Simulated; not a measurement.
# F6NbHf, PBE +U: a self-consistent calculation at fixed positions

Program: an electronic-structure code (development build), plane waves with its own PAW datasets. The cell is a known structure type with other elements put in, at an estimated volume. It was generated, and needn't be a real material.

## Input

Lengths are in Å, energies in eV and positions fractional. Keys for the starting density, mixing and convergence are left out.

```yaml
crystal:
  lattice:
    - [0.0, 4.098654, 4.098654]
    - [4.098654, 0.0, 4.098654]
    - [4.098654, 4.098654, 0.0]
  atoms:
    - { symbol: F, position: [0.24491, 0.24491, 0.75509] }
    - { symbol: F, position: [0.75509, 0.75509, 0.24491] }
    - { symbol: F, position: [0.75509, 0.24491, 0.24491] }
    - { symbol: F, position: [0.24491, 0.75509, 0.75509] }
    - { symbol: F, position: [0.24491, 0.75509, 0.24491] }
    - { symbol: F, position: [0.75509, 0.24491, 0.75509] }
    - { symbol: Nb, position: [0.5, 0.5, 0.5] }
    - { symbol: Hf, position: [0.0, 0.0, 0.0] }
kpoints:
  mp_grid: { grid: [4, 4, 4], shift: [0.0, 0.0, 0.0] }
magnetization:
  spin_polarized: false
scf:
  occupations: { method: fermi_dirac, width: 0.0246 }
  lower_state_search: "off"
hamiltonian:
  pseudopotentials: { kind: paw }
  xc: pbe
  hubbard:
    projectors: all-electron-ortho-atomic
    sites: [{ species: Hf, l: d, u_eff: 2.53 }]
basis:
  ecutwfc: 420
```

## Result

- Free energy: -25128.3397 eV per cell, -3141.0425 eV per atom (its zero depends on the PAW datasets)
- Energy extrapolated to zero smearing: -25128.3291 eV per cell
- Valence electrons: 81
- k-points at the start of the run: 8
- Spin: not polarised

Electrons near each atom are the smooth valence density's integral over a sphere (radii in Å: F 0.96, Nb 1.40, Hf 1.40). The spheres may overlap, only waves up to 11 Å⁻¹ are summed, and the values aren't ionic charges.

| Atom | Electrons |
|---|---|
| F 1 | 6.78 |
| F 2 | 6.78 |
| F 3 | 6.78 |
| F 4 | 6.78 |
| F 5 | 6.78 |
| F 6 | 6.78 |
| Nb 7 | 11.57 |
| Hf 8 | 24.53 |

Eigenvalues of the Hubbard occupation matrices (for one spin):

- Hf 8 5d: 0.20 0.20 0.20 0.21 0.21

Long-wave Fourier components of the smooth valence density, as its integral over the cell times exp(-iG·r), in electrons:

| h k l | d, Å | Re | Im |
|---|---|---|---|
| 0 0 1 | 4.733 | 13.0 | 0.00 |
| 0 1 0 | 4.733 | 13.0 | 0.00 |
| 1 0 0 | 4.733 | 13.0 | 0.00 |
| 1 1 1 | 4.733 | 13.0 | 0.00 |
| 0 1 1 | 4.099 | 41.5 | 0.00 |
| 1 0 1 | 4.099 | 41.5 | 0.00 |
| 1 1 0 | 4.099 | 41.5 | 0.00 |
| 1 2 1 | 2.898 | 12.8 | 0.00 |
| 2 1 1 | 2.898 | 12.8 | 0.00 |
| 0 1 -1 | 2.898 | 12.8 | 0.00 |
| 1 0 -1 | 2.898 | 12.8 | 0.00 |
| 1 1 2 | 2.898 | 12.8 | 0.00 |
| 1 -1 0 | 2.898 | 12.8 | 0.00 |
| 1 2 2 | 2.472 | 9.37 | 0.00 |

This state isn't known to be the ground state.
